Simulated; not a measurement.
# Ge2Ti2Y2, a composed functional: a self-consistent calculation at fixed positions

Program: an electronic-structure code (development build), plane waves with its own PAW datasets. The cell matches entry 1521602 of the Crystallography Open Database, at 0.992 times its volume per atom.

## Input

Lengths are in Å, energies in eV and positions fractional. Keys for the starting density, mixing and convergence are left out.

```yaml
crystal:
  lattice:
    - [0.0, 4.038167, 0.0]
    - [4.038167, 0.0, 0.0]
    - [2.019084, 2.019084, -7.608589]
  atoms:
    - { symbol: Ge, position: [0.136, 0.136, 0.728] }
    - { symbol: Ge, position: [0.864, 0.864, 0.272] }
    - { symbol: Ti, position: [0.5, 0.0, 0.0] }
    - { symbol: Ti, position: [0.0, 0.5, 0.0] }
    - { symbol: "Y", position: [0.333, 0.333, 0.334] }
    - { symbol: "Y", position: [0.667, 0.667, 0.666] }
kpoints:
  mp_grid: { grid: [3, 3, 2], shift: [0, 0, 0] }
magnetization:
  spin_polarized: false
scf:
  occupations: { method: gaussian, width: 0.0406 }
hamiltonian:
  pseudopotentials: { kind: paw }
  xc:
    exchange: hjs_pbesol
    correlation: pbesol
    exx: { coeff: 0.329, omega: 0.265 }
basis:
  ecutwfc: 420
```

## Result

The hybrid ran on the mesh above. Its free energy and density were then corrected to a 5×5×3 mesh, by adding the change that a PBEsol run showed between the two meshes.

- Free energy: -21146.0599 eV per cell, -3524.3433 eV per atom (its zero depends on the PAW datasets)
- Valence electrons: 74
- k-points at the start of the run: 8
- Spin: not polarised

Electrons near each atom are the smooth valence density's integral over a sphere (radii in Å: Ge 1.40, Ti 1.40, Y 1.40). The spheres may overlap, only waves up to 11 Å⁻¹ are summed, and the values aren't ionic charges.

| Atom | Electrons |
|---|---|
| Ge 1 | 13.20 |
| Ge 2 | 13.20 |
| Ti 3 | 10.75 |
| Ti 4 | 10.75 |
| Y 5 | 8.87 |
| Y 6 | 8.87 |

Long-wave Fourier components of the smooth valence density, as its integral over the cell times exp(-iG·r), in electrons:

| h k l | d, Å | Re | Im |
|---|---|---|---|
| 0 0 1 | 7.609 | 8.69 | 0.00 |
| 0 1 0 | 3.903 | 7.71 | 0.00 |
| 0 1 1 | 3.903 | 7.71 | 0.00 |
| 1 0 0 | 3.903 | 7.71 | 0.00 |
| 1 0 1 | 3.903 | 7.71 | 0.00 |
| 0 0 2 | 3.804 | -10.7 | 0.00 |
| 0 1 -1 | 3.159 | -5.93 | 0.00 |
| 1 0 -1 | 3.159 | -5.93 | 0.00 |
| 0 1 2 | 3.159 | -5.95 | 0.00 |
| 1 0 2 | 3.159 | -5.95 | 0.00 |
| 1 -1 0 | 2.855 | 15.0 | 0.00 |
| 1 1 1 | 2.855 | 15.1 | 0.00 |
| 1 1 0 | 2.673 | -20.0 | 0.00 |
| 1 -1 1 | 2.673 | -19.9 | 0.00 |

This state isn't known to be the ground state.
